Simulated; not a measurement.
# Si4La4Ru4, PBE: a self-consistent calculation at fixed positions

Program: an electronic-structure code (development build), plane waves with its own PAW datasets. The cell is a slab in vacuum. It was generated, and needn't be a real material.

## Input

Lengths are in Å, energies in eV and positions fractional. Keys for the starting density, mixing and convergence are left out.

```yaml
crystal:
  lattice:
    - [4.088905, 0.0, 0.0]
    - [0.113196, -6.952085, 0.0]
    - [0.0, 0.0, 19.646634]
  atoms:
    - { symbol: Si, position: [0.253556, 0.178108, 0.155496] }
    - { symbol: Si, position: [0.220307, 0.200362, 0.375927] }
    - { symbol: Si, position: [0.747146, 0.833135, 0.053967] }
    - { symbol: Si, position: [0.734609, 0.842142, 0.265552] }
    - { symbol: La, position: [0.252235, 0.695549, 0.16168] }
    - { symbol: La, position: [0.250421, 0.708924, 0.372302] }
    - { symbol: La, position: [0.7507, 0.323871, 0.046805] }
    - { symbol: La, position: [0.759742, 0.351114, 0.270569] }
    - { symbol: Ru, position: [0.745784, 0.012448, 0.159261] }
    - { symbol: Ru, position: [0.742433, 0.02913, 0.365372] }
    - { symbol: Ru, position: [0.252438, 0.998619, 0.048497] }
    - { symbol: Ru, position: [0.237471, 0.018046, 0.26952] }
kpoints:
  mp_grid: { grid: [5, 3, 1], shift: [0.0, 0.5, 0.0] }
magnetization:
  spin_polarized: false
scf:
  occupations: { method: fermi_dirac }
  lower_state_search: "off"
hamiltonian:
  pseudopotentials: { kind: paw }
  xc: pbe
basis:
  ecutwfc: 420
```

## Result

- Free energy: -51062.2473 eV per cell, -4255.1873 eV per atom (its zero depends on the PAW datasets)
- Energy extrapolated to zero smearing: -51062.0588 eV per cell
- Valence electrons: 124
- k-points at the start of the run: 8
- Spin: not polarised

Electrons near each atom are the smooth valence density's integral over a sphere (radii in Å: Si 1.40, La 1.40, Ru 1.40). The spheres may overlap, only waves up to 11 Å⁻¹ are summed, and the values aren't ionic charges.

| Atom | Electrons |
|---|---|
| Si 1 | 3.85 |
| Si 2 | 3.59 |
| Si 3 | 3.65 |
| Si 4 | 4.00 |
| La 5 | 8.34 |
| La 6 | 8.28 |
| La 7 | 8.23 |
| La 8 | 8.32 |
| Ru 9 | 15.56 |
| Ru 10 | 15.44 |
| Ru 11 | 15.31 |
| Ru 12 | 15.54 |

Long-wave Fourier components of the smooth valence density, as its integral over the cell times exp(-iG·r), in electrons:

| h k l | d, Å | Re | Im |
|---|---|---|---|
| 0 0 1 | 19.647 | 21.0 | -87.2 |
| 0 0 2 | 9.823 | -18.7 | -7.01 |
| 0 1 0 | 6.952 | 49.3 | -3.92 |
| 0 1 1 | 6.554 | 7.02 | -38.2 |
| 0 1 -1 | 6.554 | 10.3 | 31.4 |
| 0 0 3 | 6.549 | 19.7 | -15.9 |
| 0 1 2 | 5.675 | -7.07 | -3.73 |
| 0 1 -2 | 5.675 | -7.25 | 2.69 |
| 0 0 4 | 4.912 | -9.39 | -18.6 |
| 0 1 3 | 4.767 | 11.2 | -14.4 |
| 0 1 -3 | 4.767 | 5.21 | 1.16 |
| 1 0 0 | 4.088 | 0.28 | 0.07 |
| 0 1 4 | 4.011 | -14.1 | -17.3 |
| 0 1 -4 | 4.011 | 2.27 | -0.26 |

This state isn't known to be the ground state.
